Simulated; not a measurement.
# Mg2Bi4F8, r2SCAN: a self-consistent calculation at fixed positions

Program: an electronic-structure code (development build), plane waves with its own PAW datasets. The cell is a known structure type with other elements put in, at an estimated volume. It was generated, and needn't be a real material.

## Input

Lengths are in Å, energies in eV and positions fractional. Keys for the starting density, mixing and convergence are left out.

```yaml
crystal:
  lattice:
    - [0.0, 4.973978, 4.973978]
    - [4.973978, 0.0, 4.973978]
    - [4.973978, 4.973978, 0.0]
  atoms:
    - { symbol: Mg, position: [0.0, 0.0, 0.0] }
    - { symbol: Mg, position: [0.25, 0.25, 0.25] }
    - { symbol: Bi, position: [0.625, 0.625, 0.625] }
    - { symbol: Bi, position: [0.125, 0.625, 0.625] }
    - { symbol: Bi, position: [0.625, 0.625, 0.125] }
    - { symbol: Bi, position: [0.625, 0.125, 0.625] }
    - { symbol: F, position: [0.375, 0.375, 0.375] }
    - { symbol: F, position: [0.375, 0.875, 0.875] }
    - { symbol: F, position: [0.375, 0.375, 0.875] }
    - { symbol: F, position: [0.875, 0.375, 0.875] }
    - { symbol: F, position: [0.875, 0.375, 0.375] }
    - { symbol: F, position: [0.875, 0.875, 0.875] }
    - { symbol: F, position: [0.375, 0.875, 0.375] }
    - { symbol: F, position: [0.875, 0.875, 0.375] }
kpoints:
  mp_grid: { grid: [3, 3, 3], shift: [0.0, 0.0, 0.0] }
magnetization:
  spin_polarized: false
scf:
  occupations: { method: fermi_dirac, width: 0.0139 }
  lower_state_search: "off"
hamiltonian:
  pseudopotentials: { kind: paw }
  xc: r2scan
basis:
  ecutwfc: 500
```

## Result

- Free energy: -59974.7028 eV per cell, -4283.9073 eV per atom (its zero depends on the PAW datasets)
- Energy extrapolated to zero smearing: -59974.7028 eV per cell
- Valence electrons: 136
- k-points at the start of the run: 4
- Spin: not polarised

Electrons near each atom are the smooth valence density's integral over a sphere (radii in Å: Mg 1.40, Bi 1.40, F 0.96). The spheres may overlap, only waves up to 11 Å⁻¹ are summed, and the values aren't ionic charges.

| Atom | Electrons |
|---|---|
| Mg 1 | 8.85 |
| Mg 2 | 8.85 |
| Bi 3 | 12.67 |
| Bi 4 | 12.67 |
| Bi 5 | 12.67 |
| Bi 6 | 12.67 |
| F 7 | 6.72 |
| F 8 | 6.72 |
| F 9 | 6.72 |
| F 10 | 6.72 |
| F 11 | 6.72 |
| F 12 | 6.72 |
| F 13 | 6.72 |
| F 14 | 6.72 |

Long-wave Fourier components of the smooth valence density, as its integral over the cell times exp(-iG·r), in electrons:

| h k l | d, Å | Re | Im |
|---|---|---|---|
| 0 0 1 | 5.744 | -8.62 | 8.62 |
| 0 1 0 | 5.744 | -8.62 | 8.62 |
| 1 0 0 | 5.744 | -8.62 | 8.62 |
| 1 1 1 | 5.744 | -8.62 | -8.62 |
| 0 1 -1 | 3.517 | 15.0 | 0.00 |
| 1 0 -1 | 3.517 | 15.0 | 0.00 |
| 1 1 2 | 3.517 | 15.0 | 0.00 |
| 1 2 1 | 3.517 | 15.0 | 0.00 |
| 1 -1 0 | 3.517 | 15.0 | 0.00 |
| 2 1 1 | 3.517 | 15.0 | 0.00 |
| 0 1 2 | 2.999 | 18.1 | 18.1 |
| 0 2 1 | 2.999 | 18.1 | 18.1 |
| 1 0 2 | 2.999 | 18.1 | 18.1 |
| 1 1 -1 | 2.999 | 18.1 | -18.1 |

This state isn't known to be the ground state.
